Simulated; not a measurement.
# Al2C2Mg, r2SCAN: a self-consistent calculation at fixed positions

Program: an electronic-structure code (development build), plane waves with its own PAW datasets. The cell is strained, with displaced atoms. It was generated, and needn't be a real material.

## Input

Lengths are in Å, energies in eV and positions fractional. Keys for the starting density, mixing and convergence are left out.

```yaml
crystal:
  lattice:
    - [3.182384, -0.000235, 0.004201]
    - [-1.591396, 2.979319, 0.040373]
    - [0.007236, 0.084479, 5.89725]
  atoms:
    - { symbol: Al, position: [0.39314, 0.739416, 0.374957] }
    - { symbol: Al, position: [0.646707, 0.272389, 0.672044] }
    - { symbol: C, position: [0.430771, 0.692323, 0.72341] }
    - { symbol: C, position: [0.740931, 0.304706, 0.286243] }
    - { symbol: Mg, position: [0.941089, 0.975531, 0.012582] }
kpoints:
  mp_grid: { grid: [6, 6, 3], shift: [0.0, 0.0, 0.5] }
magnetization:
  spin_polarized: false
scf:
  occupations: { method: fermi_dirac, width: 0.0521 }
  lower_state_search: "off"
hamiltonian:
  pseudopotentials: { kind: paw }
  xc: r2scan
basis:
  ecutwfc: 500
```

## Result

- Free energy: -3509.4350 eV per cell, -701.8870 eV per atom (its zero depends on the PAW datasets)
- Energy extrapolated to zero smearing: -3509.4350 eV per cell
- Valence electrons: 24
- k-points at the start of the run: 56
- Spin: not polarised

Electrons near each atom are the smooth valence density's integral over a sphere (radii in Å: Al 1.40, C 1.06, Mg 1.40). The spheres may overlap, only waves up to 11 Å⁻¹ are summed, and the values aren't ionic charges.

| Atom | Electrons |
|---|---|
| Al 1 | 3.33 |
| Al 2 | 3.35 |
| C 3 | 4.15 |
| C 4 | 4.03 |
| Mg 5 | 9.19 |

Long-wave Fourier components of the smooth valence density, as its integral over the cell times exp(-iG·r), in electrons:

| h k l | d, Å | Re | Im |
|---|---|---|---|
| 0 0 1 | 5.895 | 5.08 | -0.36 |
| 0 1 0 | 2.978 | 5.17 | 1.09 |
| 0 0 2 | 2.948 | 1.94 | -0.75 |
| 1 -1 0 | 2.807 | 3.87 | 3.07 |
| 1 0 0 | 2.807 | 3.55 | 4.00 |
| 0 1 1 | 2.689 | 3.29 | 0.48 |
| 0 1 -1 | 2.628 | 10.5 | 1.70 |
| 1 0 1 | 2.550 | 9.48 | -0.20 |
| 1 -1 -1 | 2.546 | 9.50 | 0.01 |
| 1 -1 1 | 2.523 | 4.55 | 2.33 |
| 1 0 -1 | 2.519 | 3.83 | 4.29 |
| 0 1 2 | 2.126 | 7.99 | -0.16 |
| 0 1 -2 | 2.066 | 5.18 | 1.69 |
| 1 0 2 | 2.049 | 6.02 | 1.04 |

This state isn't known to be the ground state.
